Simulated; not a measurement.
# Pr2Mo2Si4, a composed functional: a self-consistent calculation at fixed positions

Program: an electronic-structure code (development build), plane waves with its own PAW datasets. The cell is a known structure type with other elements put in, at an estimated volume. It was generated, and needn't be a real material.

## Input

Lengths are in Å, energies in eV and positions fractional. Keys for the starting density, mixing and convergence are left out.

```yaml
crystal:
  lattice:
    - [4.207314, 0.0, 0.0]
    - [2.103657, -8.736611, 0.0]
    - [0.0, 0.0, -4.118102]
  atoms:
    - { symbol: Pr, position: [0.1039, 0.7922, 0.75] }
    - { symbol: Pr, position: [0.8961, 0.2078, 0.25] }
    - { symbol: Mo, position: [0.7507, 0.4986, 0.75] }
    - { symbol: Mo, position: [0.2493, 0.5014, 0.25] }
    - { symbol: Si, position: [0.4642, 0.0716, 0.75] }
    - { symbol: Si, position: [0.5358, 0.9284, 0.25] }
    - { symbol: Si, position: [0.32, 0.36, 0.75] }
    - { symbol: Si, position: [0.68, 0.64, 0.25] }
kpoints:
  mp_grid: { grid: [5, 2, 5], shift: [0.0, 0.5, 0.5] }
magnetization:
  spin_polarized: false
scf:
  occupations: { method: fermi_dirac, width: 0.035 }
  lower_state_search: "off"
hamiltonian:
  pseudopotentials: { kind: paw }
  xc: { exchange: rpbe, correlation: lyp }
basis:
  ecutwfc: 420
```

## Result

- Free energy: -26357.9548 eV per cell, -3294.7443 eV per atom (its zero depends on the PAW datasets)
- Energy extrapolated to zero smearing: -26357.8930 eV per cell
- Valence electrons: 70
- k-points at the start of the run: 15
- Spin: not polarised

Electrons near each atom are the smooth valence density's integral over a sphere (radii in Å: Pr 1.40, Mo 1.40, Si 1.40). The spheres may overlap, only waves up to 11 Å⁻¹ are summed, and the values aren't ionic charges.

| Atom | Electrons |
|---|---|
| Pr 1 | 10.45 |
| Pr 2 | 10.45 |
| Mo 3 | 13.01 |
| Mo 4 | 13.01 |
| Si 5 | 3.48 |
| Si 6 | 3.48 |
| Si 7 | 4.04 |
| Si 8 | 4.04 |

Long-wave Fourier components of the smooth valence density, as its integral over the cell times exp(-iG·r), in electrons:

| h k l | d, Å | Re | Im |
|---|---|---|---|
| 0 1 0 | 8.737 | -18.1 | 0.00 |
| 0 2 0 | 4.368 | 8.36 | 0.00 |
| 1 0 0 | 4.090 | 7.01 | 0.00 |
| 1 1 0 | 4.090 | 7.01 | 0.00 |
| 0 1 1 | 3.725 | -9.51 | 0.00 |
| 0 1 -1 | 3.725 | 9.51 | 0.00 |
| 1 2 0 | 3.411 | -4.57 | 0.00 |
| 1 -1 0 | 3.411 | -4.58 | 0.00 |
| 0 2 1 | 2.997 | -6.34 | 0.00 |
| 0 2 -1 | 2.997 | 6.34 | 0.00 |
| 0 3 0 | 2.912 | -20.2 | 0.00 |
| 1 0 1 | 2.902 | -6.24 | 0.00 |
| 1 0 -1 | 2.902 | 6.24 | 0.00 |
| 1 1 1 | 2.902 | 6.24 | 0.00 |

This state isn't known to be the ground state.
